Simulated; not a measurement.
# F4Sn, PBE: a self-consistent calculation at fixed positions

Program: an electronic-structure code (development build), plane waves with its own PAW datasets. The cell is a crystal's, with a point defect. It was generated, and needn't be a real material.

## Input

Lengths are in Å, energies in eV and positions fractional. Keys for the starting density, mixing and convergence are left out.

```yaml
crystal:
  lattice:
    - [0.022712, 4.066028, -0.078383]
    - [3.983941, 0.022712, 0.016868]
    - [1.986813, 2.121108, -4.06884]
  atoms:
    - { symbol: F, position: [0.046069, 0.018816, 0.95436] }
    - { symbol: F, position: [0.268969, 0.235039, 0.502956] }
    - { symbol: Sn, position: [0.774658, 0.779834, 0.458907] }
    - { symbol: F, position: [0.521055, 0.02963, 0.981111] }
    - { symbol: F, position: [0.987323, 0.493644, 0.978845] }
kpoints:
  mp_grid: { grid: [5, 5, 5], shift: [0.0, 0.5, 0.0] }
magnetization:
  spin_polarized: false
scf:
  occupations: { method: fermi_dirac }
  lower_state_search: "off"
hamiltonian:
  pseudopotentials: { kind: paw }
  xc: pbe
basis:
  ecutwfc: 420
```

## Result

- Free energy: -9250.2822 eV per cell, -1850.0564 eV per atom (its zero depends on the PAW datasets)
- Energy extrapolated to zero smearing: -9250.1922 eV per cell
- Valence electrons: 42
- k-points at the start of the run: 63
- Spin: not polarised

Electrons near each atom are the smooth valence density's integral over a sphere (radii in Å: F 0.96, Sn 1.40). The spheres may overlap, only waves up to 11 Å⁻¹ are summed, and the values aren't ionic charges.

| Atom | Electrons |
|---|---|
| F 1 | 6.57 |
| F 2 | 6.57 |
| Sn 3 | 11.82 |
| F 4 | 6.54 |
| F 5 | 6.53 |

Long-wave Fourier components of the smooth valence density, as its integral over the cell times exp(-iG·r), in electrons:

| h k l | d, Å | Re | Im |
|---|---|---|---|
| 0 0 1 | 4.036 | 2.38 | 0.85 |
| 1 0 1 | 3.687 | 7.38 | -2.01 |
| 0 1 0 | 3.585 | 7.84 | 1.10 |
| 1 0 0 | 3.575 | 6.17 | 2.76 |
| 0 1 1 | 3.560 | 5.89 | -3.63 |
| 1 1 1 | 2.861 | 7.89 | -1.77 |
| 1 -1 0 | 2.829 | 7.43 | -2.25 |
| 1 1 2 | 2.357 | -15.4 | -1.47 |
| 1 -1 1 | 2.353 | -15.2 | -1.88 |
| 1 1 0 | 2.312 | -15.2 | 1.40 |
| 1 0 2 | 2.284 | 1.13 | 3.59 |
| 1 -1 -1 | 2.281 | -15.4 | 1.07 |
| 0 1 -1 | 2.239 | 0.74 | -3.67 |
| 0 1 2 | 2.221 | 2.43 | 2.10 |

This state isn't known to be the ground state.
